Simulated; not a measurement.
# Te4K4Na4, r2SCAN: a self-consistent calculation at fixed positions

Program: an electronic-structure code (development build), plane waves with its own PAW datasets. The cell is strained, with displaced atoms. It was generated, and needn't be a real material.

## Input

Lengths are in Å, energies in eV and positions fractional. Keys for the starting density, mixing and convergence are left out.

```yaml
crystal:
  lattice:
    - [8.518865, 0.026683, 0.058924]
    - [0.016077, 5.106318, -0.050055]
    - [0.064068, -0.090331, 9.109037]
  atoms:
    - { symbol: Te, position: [0.296156, 0.268861, 0.918805] }
    - { symbol: Te, position: [0.222866, 0.748613, 0.388259] }
    - { symbol: Te, position: [0.777025, 0.258509, 0.596688] }
    - { symbol: Te, position: [0.720693, 0.67959, 0.084399] }
    - { symbol: K, position: [0.023713, 0.226388, 0.18143] }
    - { symbol: K, position: [0.503049, 0.763246, 0.7146] }
    - { symbol: K, position: [0.498748, 0.256767, 0.31496] }
    - { symbol: K, position: [0.972068, 0.791745, 0.794737] }
    - { symbol: Na, position: [0.152665, 0.214701, 0.558851] }
    - { symbol: Na, position: [0.343151, 0.753102, 0.06233] }
    - { symbol: Na, position: [0.650398, 0.247372, 0.925906] }
    - { symbol: Na, position: [0.847684, 0.723183, 0.415904] }
kpoints:
  mp_grid: { grid: [2, 4, 2], shift: [0.5, 0.0, 0.5] }
magnetization:
  spin_polarized: false
scf:
  occupations: { method: fermi_dirac, width: 0.0909 }
  lower_state_search: "off"
hamiltonian:
  pseudopotentials: { kind: paw }
  xc: r2scan
basis:
  ecutwfc: 500
```

## Result

- Free energy: -40117.5195 eV per cell, -3343.1266 eV per atom (its zero depends on the PAW datasets)
- Energy extrapolated to zero smearing: -40117.5195 eV per cell
- Valence electrons: 136
- k-points at the start of the run: 8
- Spin: not polarised

Electrons near each atom are the smooth valence density's integral over a sphere (radii in Å: Te 1.40, K 1.40, Na 1.40). The spheres may overlap, only waves up to 11 Å⁻¹ are summed, and the values aren't ionic charges.

| Atom | Electrons |
|---|---|
| Te 1 | 14.22 |
| Te 2 | 14.20 |
| Te 3 | 14.20 |
| Te 4 | 14.21 |
| K 5 | 7.84 |
| K 6 | 7.83 |
| K 7 | 7.83 |
| K 8 | 7.83 |
| Na 9 | 8.26 |
| Na 10 | 8.33 |
| Na 11 | 8.36 |
| Na 12 | 8.26 |

Long-wave Fourier components of the smooth valence density, as the integral over the cell of the density times exp(-iG·r), in electrons:

| h k l | d, Å | Re | Im |
|---|---|---|---|
| 0 0 1 | 9.107 | 3.15 | -1.17 |
| 1 0 0 | 8.518 | -2.09 | 0.48 |
| 1 0 1 | 6.265 | -22.1 | -2.68 |
| 1 0 -1 | 6.178 | -11.0 | 1.37 |
| 0 1 0 | 5.106 | -4.29 | -1.28 |
| 0 0 2 | 4.553 | 18.0 | 3.07 |
| 0 1 -1 | 4.492 | -19.9 | -3.97 |
| 0 1 1 | 4.416 | 10.5 | 4.91 |
| 1 1 0 | 4.392 | 3.34 | -4.98 |
| 1 -1 0 | 4.367 | 4.00 | -8.24 |
| 2 0 0 | 4.259 | -29.8 | 2.27 |
| 1 0 2 | 4.039 | 21.3 | -4.71 |
| 1 0 -2 | 3.993 | -23.7 | 3.10 |
| 1 -1 1 | 3.975 | 14.1 | 0.16 |

This state isn't known to be the ground state.
